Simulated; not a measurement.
# SrFe2O4, a composed functional: a self-consistent calculation at fixed positions

Program: an electronic-structure code (development build), plane waves with its own PAW datasets. The cell is a known structure type with other elements put in, at an estimated volume. It was generated, and needn't be a real material.

## Input

Lengths are in Å, energies in eV and positions fractional. Keys for the starting density, mixing and convergence are left out.

```yaml
crystal:
  lattice:
    - [3.58858469, 0.0, 0.0]
    - [-1.79429235, 3.10780786, 0.0]
    - [0.0, -2.07186853, 8.78911113]
  atoms:
    - { symbol: Sr, position: [0.0, 0.0, 0.0] }
    - { symbol: Fe, position: [0.21518, 0.43036, 0.64554] }
    - { symbol: Fe, position: [0.78482, 0.56964, 0.35446] }
    - { symbol: O, position: [0.1281, 0.2562, 0.3843] }
    - { symbol: O, position: [0.8719, 0.7438, 0.6157] }
    - { symbol: O, position: [0.2926, 0.5852, 0.8778] }
    - { symbol: O, position: [0.7074, 0.4148, 0.1222] }
kpoints:
  mp_grid: { grid: [6, 6, 2], shift: [0.0, 0.5, 0.0] }
magnetization:
  spin_polarized: false
scf:
  occupations: { method: fermi_dirac, width: 0.0167 }
  lower_state_search: "off"
hamiltonian:
  pseudopotentials: { kind: paw }
  xc: { exchange: { rpbe: 0.12, rpw86: 0.88 }, correlation: vwn5 }
basis:
  ecutwfc: 420
```

## Result

- Free energy: -15006.0152 eV per cell, -2143.7165 eV per atom (its zero depends on the PAW datasets)
- Energy extrapolated to zero smearing: -15006.0077 eV per cell
- Valence electrons: 66
- k-points at the start of the run: 24
- Spin: not polarised

Electrons near each atom are the smooth valence density's integral over a sphere (radii in Å: Sr 1.40, Fe 1.40, O 0.95). The spheres may overlap, only waves up to 11 Å⁻¹ are summed, and the values aren't ionic charges.

| Atom | Electrons |
|---|---|
| Sr 1 | 8.36 |
| Fe 2 | 15.37 |
| Fe 3 | 15.37 |
| O 4 | 5.57 |
| O 5 | 5.57 |
| O 6 | 5.64 |
| O 7 | 5.64 |

Long-wave Fourier components of the smooth valence density, as its integral over the cell times exp(-iG·r), in electrons:

| h k l | d, Å | Re | Im |
|---|---|---|---|
| 0 0 1 | 8.789 | -9.82 | 0.00 |
| 0 0 2 | 4.395 | 1.53 | 0.00 |
| 0 1 -1 | 3.086 | 13.8 | 0.00 |
| 1 0 0 | 3.086 | 13.8 | 0.00 |
| 1 -1 0 | 3.086 | 13.8 | 0.00 |
| 0 1 0 | 3.025 | -24.1 | 0.00 |
| 1 0 -1 | 3.025 | -24.1 | 0.00 |
| 1 -1 1 | 3.025 | -24.1 | 0.00 |
| 0 0 3 | 2.930 | 24.1 | 0.00 |
| 0 1 -2 | 2.811 | 14.0 | 0.00 |
| 1 -1 -1 | 2.811 | 14.0 | 0.00 |
| 1 0 1 | 2.811 | 14.0 | 0.00 |
| 0 1 1 | 2.677 | 9.53 | 0.00 |
| 1 0 -2 | 2.677 | 9.53 | 0.00 |

This state isn't known to be the ground state.
